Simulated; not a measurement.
# Ge4Ce2Ni2, a composed functional: a self-consistent calculation at fixed positions

Program: an electronic-structure code (development build), plane waves with its own PAW datasets. The cell is disordered. It was generated, and needn't be a real material.

## Input

Lengths are in Å, energies in eV and positions fractional. Keys for the starting density, mixing and convergence are left out.

```yaml
crystal:
  lattice:
    - [5.618093, 0.876775, -0.130448]
    - [0.086835, 5.255568, 0.155484]
    - [0.067604, -0.141575, 5.350856]
  atoms:
    - { symbol: Ge, position: [0.183283, 0.474555, 0.5471] }
    - { symbol: Ge, position: [0.393359, 0.091532, 0.355925] }
    - { symbol: Ce, position: [0.88804, 0.981305, 0.554221] }
    - { symbol: Ce, position: [0.924342, 0.375398, 0.053349] }
    - { symbol: Ge, position: [0.442048, 0.561652, 0.196977] }
    - { symbol: Ge, position: [0.093051, 0.844855, 0.069247] }
    - { symbol: Ni, position: [0.666467, 0.520846, 0.585512] }
    - { symbol: Ni, position: [0.379452, 0.872337, 0.751786] }
kpoints:
  mp_grid: { grid: [3, 4, 4], shift: [0.5, 0.5, 0.0] }
magnetization:
  spin_polarized: false
scf:
  occupations: { method: fermi_dirac }
  lower_state_search: "off"
hamiltonian:
  pseudopotentials: { kind: paw }
  xc: { exchange: slater, correlation: pbe }
basis:
  ecutwfc: 420
```

## Result

- Free energy: -40870.4401 eV per cell, -5108.8050 eV per atom (its zero depends on the PAW datasets)
- Energy extrapolated to zero smearing: -40870.2344 eV per cell
- Valence electrons: 116
- k-points at the start of the run: 24
- Spin: not polarised

Electrons near each atom are the smooth valence density's integral over a sphere (radii in Å: Ge 1.40, Ce 1.40, Ni 1.38). The spheres may overlap, only waves up to 11 Å⁻¹ are summed, and the values aren't ionic charges.

| Atom | Electrons |
|---|---|
| Ge 1 | 13.04 |
| Ge 2 | 13.02 |
| Ce 3 | 9.38 |
| Ce 4 | 9.43 |
| Ge 5 | 13.09 |
| Ge 6 | 13.31 |
| Ni 7 | 17.55 |
| Ni 8 | 17.52 |

Long-wave Fourier components of the smooth valence density, as its integral over the cell times exp(-iG·r), in electrons:

| h k l | d, Å | Re | Im |
|---|---|---|---|
| 1 0 0 | 5.604 | -11.5 | -17.4 |
| 0 0 1 | 5.353 | -18.0 | 2.07 |
| 0 1 0 | 5.182 | -8.59 | 15.0 |
| 1 1 0 | 4.175 | 12.6 | -18.8 |
| 1 0 -1 | 3.901 | 18.5 | -4.26 |
| 1 0 1 | 3.841 | 7.76 | -6.72 |
| 0 1 1 | 3.734 | -0.28 | 11.2 |
| 0 1 -1 | 3.712 | 19.5 | 5.39 |
| 1 -1 0 | 3.519 | -4.53 | -9.26 |
| 1 1 -1 | 3.303 | -2.34 | 1.53 |
| 1 1 1 | 3.281 | 29.9 | -4.11 |
| 1 -1 -1 | 2.959 | -4.78 | 9.97 |
| 1 -1 1 | 2.922 | -10.8 | -13.2 |
| 2 0 0 | 2.802 | 3.76 | 8.47 |

This state isn't known to be the ground state.
